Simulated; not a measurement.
# Mg2Na2Sb2, r2SCAN: a self-consistent calculation at fixed positions

Program: an electronic-structure code (development build), plane waves with its own PAW datasets. The cell matches entry 9008323 of the Crystallography Open Database, at 0.983 times its volume per atom.

## Input

Lengths are in Å, energies in eV and positions fractional. Keys for the starting density, mixing and convergence are left out.

```yaml
crystal:
  lattice:
    - [4.626927, 0.0, 0.0]
    - [0.0, 4.626927, 0.0]
    - [0.0, 0.0, 7.59719]
  atoms:
    - { symbol: Mg, position: [0.0, 0.0, 0.0] }
    - { symbol: Mg, position: [0.5, 0.5, 0.0] }
    - { symbol: Na, position: [0.5, 0.0, 0.63839] }
    - { symbol: Na, position: [0.0, 0.5, 0.36161] }
    - { symbol: Sb, position: [0.5, 0.0, 0.22429] }
    - { symbol: Sb, position: [0.0, 0.5, 0.77571] }
kpoints:
  mp_grid: { grid: [4, 4, 3], shift: [0.5, 0.5, 0.5] }
magnetization:
  spin_polarized: false
scf:
  occupations: { method: fermi_dirac }
  lower_state_search: "off"
hamiltonian:
  pseudopotentials: { kind: paw }
  xc: r2scan
basis:
  ecutwfc: 500
```

## Result

- Free energy: -19832.3115 eV per cell, -3305.3852 eV per atom (its zero depends on the PAW datasets)
- Energy extrapolated to zero smearing: -19832.3114 eV per cell
- Valence electrons: 68
- k-points at the start of the run: 6
- Spin: not polarised

Electrons near each atom are the smooth valence density's integral over a sphere (radii in Å: Mg 1.40, Na 1.40, Sb 1.40). The spheres may overlap, only waves up to 11 Å⁻¹ are summed, and the values aren't ionic charges.

| Atom | Electrons |
|---|---|
| Mg 1 | 8.92 |
| Mg 2 | 8.92 |
| Na 3 | 8.20 |
| Na 4 | 8.20 |
| Sb 5 | 13.25 |
| Sb 6 | 13.25 |

Long-wave Fourier components of the smooth valence density, as its integral over the cell times exp(-iG·r), in electrons:

| h k l | d, Å | Re | Im |
|---|---|---|---|
| 0 0 1 | 7.597 | 12.1 | 0.00 |
| 0 1 1 | 3.952 | 0.00 | -10.4 |
| 0 1 -1 | 3.952 | 0.00 | 10.4 |
| 1 0 1 | 3.952 | 0.00 | 10.4 |
| 1 0 -1 | 3.952 | 0.00 | -10.4 |
| 0 0 2 | 3.799 | -7.10 | 0.00 |
| 1 1 0 | 3.272 | -18.2 | 0.00 |
| 1 -1 0 | 3.272 | -18.2 | 0.00 |
| 1 1 1 | 3.005 | 19.8 | 0.00 |
| 1 1 -1 | 3.005 | 19.8 | 0.00 |
| 1 -1 1 | 3.005 | 19.8 | 0.00 |
| 1 -1 -1 | 3.005 | 19.8 | 0.00 |
| 0 1 2 | 2.936 | 0.00 | -18.6 |
| 0 1 -2 | 2.936 | 0.00 | 18.6 |

This state isn't known to be the ground state.
